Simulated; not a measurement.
# O8HC3Be2Na2, a composed functional: a self-consistent calculation at fixed positions

Program: an electronic-structure code (development build), plane waves with its own PAW datasets. The cell is a crystal's, with a point defect. It was generated, and needn't be a real material.

## Input

Lengths are in Å, energies in eV and positions fractional. Keys for the starting density, mixing and convergence are left out.

```yaml
crystal:
  lattice:
    - [-4.618818, -0.023164, -0.002292]
    - [-0.02414, -5.181942, 3.311811]
    - [0.027426, 5.217184, 3.36654]
  atoms:
    - { symbol: O, position: [0.500256, 0.90053, 0.287567] }
    - { symbol: O, position: [0.497787, 0.274262, 0.882291] }
    - { symbol: O, position: [0.271333, 0.874, 0.579255] }
    - { symbol: O, position: [0.745935, 0.549493, 0.898692] }
    - { symbol: O, position: [0.739392, 0.862803, 0.541235] }
    - { symbol: H, position: [0.277259, 0.57896, 0.873485] }
    - { symbol: C, position: [0.501914, 0.863517, 0.458317] }
    - { symbol: C, position: [0.4871, 0.468891, 0.895379] }
    - { symbol: O, position: [0.003039, 0.032943, 0.03112] }
    - { symbol: O, position: [0.997276, 0.22675, 0.409342] }
    - { symbol: O, position: [0.006101, 0.403371, 0.227928] }
    - { symbol: C, position: [0.990457, 0.244303, 0.230952] }
    - { symbol: Be, position: [0.014727, 0.21106, 0.787777] }
    - { symbol: Be, position: [0.98906, 0.791121, 0.224592] }
    - { symbol: Na, position: [0.504846, 0.938431, 0.954459] }
    - { symbol: Na, position: [0.979284, 0.616024, 0.592393] }
kpoints:
  mp_grid: { grid: [4, 3, 3], shift: [0.5, 0.0, 0.0] }
magnetization:
  spin_polarized: false
scf:
  occupations: { method: fermi_dirac }
  lower_state_search: "off"
hamiltonian:
  pseudopotentials: { kind: paw }
  xc: { exchange: slater, correlation: vwn5 }
basis:
  ecutwfc: 420
```

## Result

- Free energy: -8287.2090 eV per cell, -517.9506 eV per atom (its zero depends on the PAW datasets)
- Energy extrapolated to zero smearing: -8287.1342 eV per cell
- Valence electrons: 83
- k-points at the start of the run: 18
- Spin: not polarised

Electrons near each atom are the smooth valence density's integral over a sphere (radii in Å: O 0.95, H 0.66, C 1.06, Be 1.31, Na 1.40). The spheres may overlap, only waves up to 11 Å⁻¹ are summed, and the values aren't ionic charges.

| Atom | Electrons |
|---|---|
| O 1 | 6.12 |
| O 2 | 6.10 |
| O 3 | 5.94 |
| O 4 | 5.90 |
| O 5 | 6.10 |
| H 6 | 0.74 |
| C 7 | 6.82 |
| C 8 | 5.80 |
| O 9 | 5.83 |
| O 10 | 6.19 |
| O 11 | 6.55 |
| C 12 | 7.93 |
| Be 13 | 1.10 |
| Be 14 | 1.16 |
| Na 15 | 8.53 |
| Na 16 | 8.95 |

Long-wave Fourier components of the smooth valence density, as its integral over the cell times exp(-iG·r), in electrons:

| h k l | d, Å | Re | Im |
|---|---|---|---|
| 0 0 1 | 5.646 | 0.46 | 1.36 |
| 0 1 0 | 5.592 | 8.04 | 5.25 |
| 0 1 -1 | 5.199 | 5.88 | -5.74 |
| 1 0 0 | 4.619 | 3.06 | 5.44 |
| 1 0 -1 | 3.586 | -10.7 | 11.1 |
| 1 1 0 | 3.569 | -15.2 | -13.7 |
| 1 0 1 | 3.564 | -14.0 | -7.07 |
| 1 -1 0 | 3.553 | -10.6 | 4.83 |
| 1 1 -1 | 3.470 | 18.7 | -3.18 |
| 1 -1 1 | 3.436 | 25.9 | -0.79 |
| 0 1 1 | 3.339 | -7.74 | -15.4 |
| 0 1 -2 | 3.090 | -0.04 | 10.5 |
| 0 2 -1 | 3.063 | 6.28 | -5.24 |
| 0 0 2 | 2.823 | 13.5 | 6.28 |

This state isn't known to be the ground state.
